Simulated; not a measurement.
# Ru3B2Th, r2SCAN: a self-consistent calculation at fixed positions

Program: an electronic-structure code (development build), plane waves with its own PAW datasets. The cell is strained, with displaced atoms. It was generated, and needn't be a real material.

## Input

Lengths are in Å, energies in eV and positions fractional. Keys for the starting density, mixing and convergence are left out.

```yaml
crystal:
  lattice:
    - [5.672807, -0.03196, 0.008377]
    - [-2.864082, 4.93442, 0.017062]
    - [0.004652, 0.013627, 3.111301]
  atoms:
    - { symbol: Ru, position: [0.495478, 0.978137, 0.434738] }
    - { symbol: Ru, position: [0.504425, 0.495769, 0.487233] }
    - { symbol: Ru, position: [0.973058, 0.4935, 0.471917] }
    - { symbol: B, position: [0.338738, 0.682969, 0.004628] }
    - { symbol: B, position: [0.665186, 0.329108, 0.994124] }
    - { symbol: Th, position: [0.021656, 0.003509, 0.035858] }
kpoints:
  mp_grid: { grid: [4, 4, 6], shift: [0.5, 0.0, 0.5] }
magnetization:
  spin_polarized: false
scf:
  occupations: { method: fermi_dirac }
  lower_state_search: "off"
hamiltonian:
  pseudopotentials: { kind: paw }
  xc: r2scan
basis:
  ecutwfc: 500
```

## Result

- Free energy: -31232.3750 eV per cell, -5205.3958 eV per atom (its zero depends on the PAW datasets)
- Energy extrapolated to zero smearing: -31232.3118 eV per cell
- Valence electrons: 66
- k-points at the start of the run: 48
- Spin: not polarised

Electrons near each atom are the smooth valence density's integral over a sphere (radii in Å: Ru 1.40, B 1.15, Th 1.40). The spheres may overlap, only waves up to 11 Å⁻¹ are summed, and the values aren't ionic charges.

| Atom | Electrons |
|---|---|
| Ru 1 | 15.51 |
| Ru 2 | 15.35 |
| Ru 3 | 15.40 |
| B 4 | 3.00 |
| B 5 | 3.03 |
| Th 6 | 8.63 |

Long-wave Fourier components of the smooth valence density, as its integral over the cell times exp(-iG·r), in electrons:

| h k l | d, Å | Re | Im |
|---|---|---|---|
| 1 -1 0 | 4.938 | -7.81 | -1.93 |
| 0 1 0 | 4.918 | -7.63 | 0.82 |
| 1 0 0 | 4.890 | -8.10 | 1.19 |
| 0 0 1 | 3.111 | -22.1 | -7.54 |
| 1 -2 0 | 2.853 | -3.25 | 3.70 |
| 2 -1 0 | 2.836 | -3.21 | -3.52 |
| 1 1 0 | 2.825 | -3.25 | -4.16 |
| 0 1 1 | 2.640 | 11.3 | -2.38 |
| 1 -1 -1 | 2.634 | 8.92 | -3.23 |
| 1 0 1 | 2.633 | 9.52 | 0.23 |
| 1 -1 1 | 2.630 | 9.16 | 3.92 |
| 0 1 -1 | 2.619 | 10.3 | 1.30 |
| 1 0 -1 | 2.617 | 9.41 | -3.74 |
| 2 -2 0 | 2.469 | 24.4 | -1.13 |

This state isn't known to be the ground state.
